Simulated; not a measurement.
# CdAu2K2, r2SCAN: a self-consistent calculation at fixed positions

Program: an electronic-structure code (development build), plane waves with its own PAW datasets. The cell is a crystal's, with a point defect. It was generated, and needn't be a real material.

## Input

Lengths are in Å, energies in eV and positions fractional. Keys for the starting density, mixing and convergence are left out.

```yaml
crystal:
  lattice:
    - [0.033726, 5.705101, -0.011992]
    - [5.040601, 0.029649, -0.018822]
    - [2.556476, 2.878192, -5.020232]
  atoms:
    - { symbol: Cd, position: [0.994632, 0.016659, 0.016922] }
    - { symbol: Au, position: [0.251978, 0.52382, 0.971324] }
    - { symbol: Au, position: [0.753313, 0.518479, 0.001887] }
    - { symbol: K, position: [0.6597, 0.169721, 0.63416] }
    - { symbol: K, position: [0.319061, 0.820156, 0.402088] }
kpoints:
  mp_grid: { grid: [4, 4, 4], shift: [0.0, 0.5, 0.0] }
magnetization:
  spin_polarized: false
scf:
  occupations: { method: fermi_dirac }
  lower_state_search: "off"
hamiltonian:
  pseudopotentials: { kind: paw }
  xc: r2scan
basis:
  ecutwfc: 500
```

## Result

- Free energy: -37681.3536 eV per cell, -7536.2707 eV per atom (its zero depends on the PAW datasets)
- Energy extrapolated to zero smearing: -37681.3133 eV per cell
- Valence electrons: 76
- k-points at the start of the run: 32
- Spin: not polarised

Electrons near each atom are the smooth valence density's integral over a sphere (radii in Å: Cd 1.40, Au 1.40, K 1.40). The spheres may overlap, only waves up to 11 Å⁻¹ are summed, and the values aren't ionic charges.

| Atom | Electrons |
|---|---|
| Cd 1 | 18.75 |
| Au 2 | 17.83 |
| Au 3 | 17.81 |
| K 4 | 7.86 |
| K 5 | 7.87 |

Long-wave Fourier components of the smooth valence density, as its integral over the cell times exp(-iG·r), in electrons:

| h k l | d, Å | Re | Im |
|---|---|---|---|
| 0 0 1 | 5.005 | 38.3 | 2.04 |
| 1 0 1 | 4.965 | 17.0 | -0.90 |
| 1 0 0 | 4.947 | 10.4 | 0.14 |
| 0 1 1 | 4.515 | -10.9 | -2.27 |
| 0 1 0 | 4.488 | -7.81 | 2.54 |
| 1 1 1 | 3.799 | 1.15 | -2.38 |
| 1 -1 0 | 3.755 | 2.66 | 1.62 |
| 1 1 2 | 3.039 | 17.7 | -5.05 |
| 1 1 0 | 3.014 | 19.5 | -0.44 |
| 1 -1 -1 | 3.008 | 22.1 | 4.42 |
| 1 -1 1 | 3.000 | 18.5 | -0.73 |
| 1 0 2 | 2.885 | 25.1 | -2.92 |
| 1 0 -1 | 2.875 | 19.8 | 3.67 |
| 2 0 1 | 2.852 | 0.06 | -1.46 |

This state isn't known to be the ground state.
